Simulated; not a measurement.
# Fe2Au4Se8, PBE: a self-consistent calculation at fixed positions

Program: an electronic-structure code (development build), plane waves with its own PAW datasets. The cell is a slab in vacuum. It was generated, and needn't be a real material.

## Input

Lengths are in Å, energies in eV and positions fractional. Keys for the starting density, mixing and convergence are left out.

```yaml
crystal:
  lattice:
    - [7.661545, 0.0, 0.0]
    - [0.092387, -7.727221, 0.0]
    - [0.0, 0.0, 17.989924]
  atoms:
    - { symbol: Fe, position: [0.059833, 0.941788, 0.030092], spin: 4.0 }
    - { symbol: Fe, position: [0.55717, 0.934567, 0.183508], spin: 4.0 }
    - { symbol: Au, position: [0.799509, 0.441697, 0.109888], spin: 0.0 }
    - { symbol: Au, position: [0.308585, 0.445706, 0.106477], spin: 0.0 }
    - { symbol: Au, position: [0.061693, 0.699392, 0.258221], spin: 0.0 }
    - { symbol: Au, position: [0.054467, 0.197565, 0.259017], spin: 0.0 }
    - { symbol: Se, position: [0.823675, 0.943635, 0.265848], spin: 0.0 }
    - { symbol: Se, position: [0.836657, 0.445867, 0.251395], spin: 0.0 }
    - { symbol: Se, position: [0.565009, 0.678994, 0.103548], spin: 0.0 }
    - { symbol: Se, position: [0.049841, 0.661131, 0.115384], spin: 0.0 }
    - { symbol: Se, position: [0.289964, 0.93904, 0.266233], spin: 0.0 }
    - { symbol: Se, position: [0.276573, 0.44598, 0.250815], spin: 0.0 }
    - { symbol: Se, position: [0.552633, 0.197228, 0.105577], spin: 0.0 }
    - { symbol: Se, position: [0.051627, 0.207187, 0.115022], spin: 0.0 }
kpoints:
  mp_grid: { grid: [3, 3, 1], shift: [0.0, 0.0, 0.0] }
magnetization:
  spin_polarized: true
scf:
  occupations: { method: fermi_dirac }
hamiltonian:
  pseudopotentials: { kind: paw }
  xc: pbe
basis:
  ecutwfc: 420
```

## Result

- Free energy: -105306.2907 eV per cell, -7521.8779 eV per atom (its zero depends on the PAW datasets)
- Energy extrapolated to zero smearing: -105306.0976 eV per cell
- Valence electrons: 236
- k-points at the start of the run: 5
- Spin: collinear

Electrons near each atom are the smooth valence density's integral over a sphere (radii in Å: Fe 1.40, Au 1.40, Se 1.40). The spheres may overlap, only waves up to 11 Å⁻¹ are summed, and the values aren't ionic charges. The spin moments are the program's own, from other spheres that don't overlap.

| Atom | Electrons | Spin moment, μB |
|---|---|---|
| Fe 1 | 14.85 | 3.22 |
| Fe 2 | 15.21 | 3.17 |
| Au 3 | 17.87 | -0.07 |
| Au 4 | 17.80 | -0.07 |
| Au 5 | 17.89 | -0.03 |
| Au 6 | 17.86 | -0.03 |
| Se 7 | 14.89 | 0.02 |
| Se 8 | 14.91 | -0.03 |
| Se 9 | 14.94 | 0.02 |
| Se 10 | 14.98 | -0.08 |
| Se 11 | 14.90 | 0.02 |
| Se 12 | 14.90 | -0.02 |
| Se 13 | 14.89 | 0.03 |
| Se 14 | 14.95 | -0.07 |

Long-wave Fourier components of the smooth valence density, as its integral over the cell times exp(-iG·r), in electrons:

| h k l | d, Å | Re | Im |
|---|---|---|---|
| 0 0 1 | 17.990 | 94.2 | -182 |
| 0 0 2 | 8.995 | -72.8 | -101 |
| 0 1 0 | 7.727 | -10.8 | -2.32 |
| 1 0 0 | 7.661 | 40.1 | -13.9 |
| 0 1 1 | 7.100 | -14.9 | 4.54 |
| 0 1 -1 | 7.100 | -11.1 | -13.3 |
| 1 0 1 | 7.048 | -6.59 | -32.2 |
| 1 0 -1 | 7.048 | 14.8 | 30.5 |
| 0 0 3 | 5.997 | -29.4 | 5.56 |
| 0 1 2 | 5.861 | -12.5 | 23.4 |
| 0 1 -2 | 5.861 | 5.74 | -27.9 |
| 1 0 2 | 5.832 | -16.2 | 15.9 |
| 1 0 -2 | 5.832 | -25.7 | -1.29 |
| 1 1 0 | 5.473 | -3.36 | -1.14 |

This state isn't known to be the ground state.
